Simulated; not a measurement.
# Mn2S4Cs4, a composed functional +U: a self-consistent calculation at fixed positions

Program: an electronic-structure code (development build), plane waves with its own PAW datasets. The cell is disordered. It was generated, and needn't be a real material.

## Input

Lengths are in Å, energies in eV and positions fractional. Keys for the starting density, mixing and convergence are left out.

```yaml
crystal:
  lattice:
    - [6.545083, -0.586202, -0.67768]
    - [0.054921, 7.022682, 0.441385]
    - [0.309039, 0.315407, 7.601679]
  atoms:
    - { symbol: Mn, position: [0.625451, 0.481961, 0.951998] }
    - { symbol: Mn, position: [0.865365, 0.897344, 0.588041] }
    - { symbol: S, position: [0.410739, 0.256399, 0.729177] }
    - { symbol: S, position: [0.000556, 0.973992, 0.274077] }
    - { symbol: S, position: [0.938437, 0.305552, 0.072725] }
    - { symbol: S, position: [0.13355, 0.969292, 0.84328] }
    - { symbol: Cs, position: [0.354081, 0.781577, 0.550989] }
    - { symbol: Cs, position: [0.881431, 0.381412, 0.605976] }
    - { symbol: Cs, position: [0.35724, 0.311591, 0.305187] }
    - { symbol: Cs, position: [0.59386, 0.945098, 0.020085] }
kpoints:
  mp_grid: { grid: [3, 3, 3], shift: [0.5, 0.5, 0.0] }
magnetization:
  spin_polarized: false
scf:
  occupations: { method: gaussian, width: 0.2608 }
  lower_state_search: "off"
hamiltonian:
  pseudopotentials: { kind: paw }
  xc: { exchange: r2scan, correlation: pbe }
  hubbard:
    projectors: all-electron-ortho-atomic
    sites: [{ species: Mn, l: d, u_eff: 1.04 }]
basis:
  ecutwfc: 500
```

## Result

- Free energy: -34166.7189 eV per cell, -3416.6719 eV per atom (its zero depends on the PAW datasets)
- Energy extrapolated to zero smearing: -34166.6597 eV per cell
- Valence electrons: 90
- k-points at the start of the run: 14
- Spin: not polarised

Electrons near each atom are the smooth valence density's integral over a sphere (radii in Å: Mn 1.40, S 1.32, Cs 1.40). The spheres may overlap, only waves up to 11 Å⁻¹ are summed, and the values aren't ionic charges.

| Atom | Electrons |
|---|---|
| Mn 1 | 13.88 |
| Mn 2 | 13.92 |
| S 3 | 5.20 |
| S 4 | 5.18 |
| S 5 | 5.15 |
| S 6 | 5.11 |
| Cs 7 | 6.71 |
| Cs 8 | 6.70 |
| Cs 9 | 6.72 |
| Cs 10 | 6.73 |

Eigenvalues of the Hubbard occupation matrices (for one spin):

- Mn 1 3d: 0.04 0.08 0.88 0.94 0.97
- Mn 2 3d: 0.05 0.10 0.87 0.93 0.97

Long-wave Fourier components of the smooth valence density, as its integral over the cell times exp(-iG·r), in electrons:

| h k l | d, Å | Re | Im |
|---|---|---|---|
| 0 0 1 | 7.561 | -0.01 | 12.7 |
| 0 1 0 | 6.975 | 5.97 | -3.74 |
| 1 0 0 | 6.570 | -0.32 | 13.0 |
| 0 1 1 | 5.401 | -17.4 | -9.16 |
| 1 0 -1 | 5.106 | -7.65 | 7.28 |
| 1 -1 0 | 4.989 | 18.1 | -7.26 |
| 0 1 -1 | 4.891 | -7.17 | -9.75 |
| 1 0 1 | 4.824 | -20.3 | 5.73 |
| 1 1 0 | 4.600 | 11.9 | -1.15 |
| 1 -1 -1 | 4.402 | -8.96 | -8.57 |
| 1 1 1 | 3.975 | 4.49 | -12.2 |
| 1 -1 1 | 3.961 | 4.67 | -5.81 |
| 1 1 -1 | 3.887 | 1.99 | -19.2 |
| 0 0 2 | 3.780 | 14.0 | -8.41 |

This state isn't known to be the ground state.
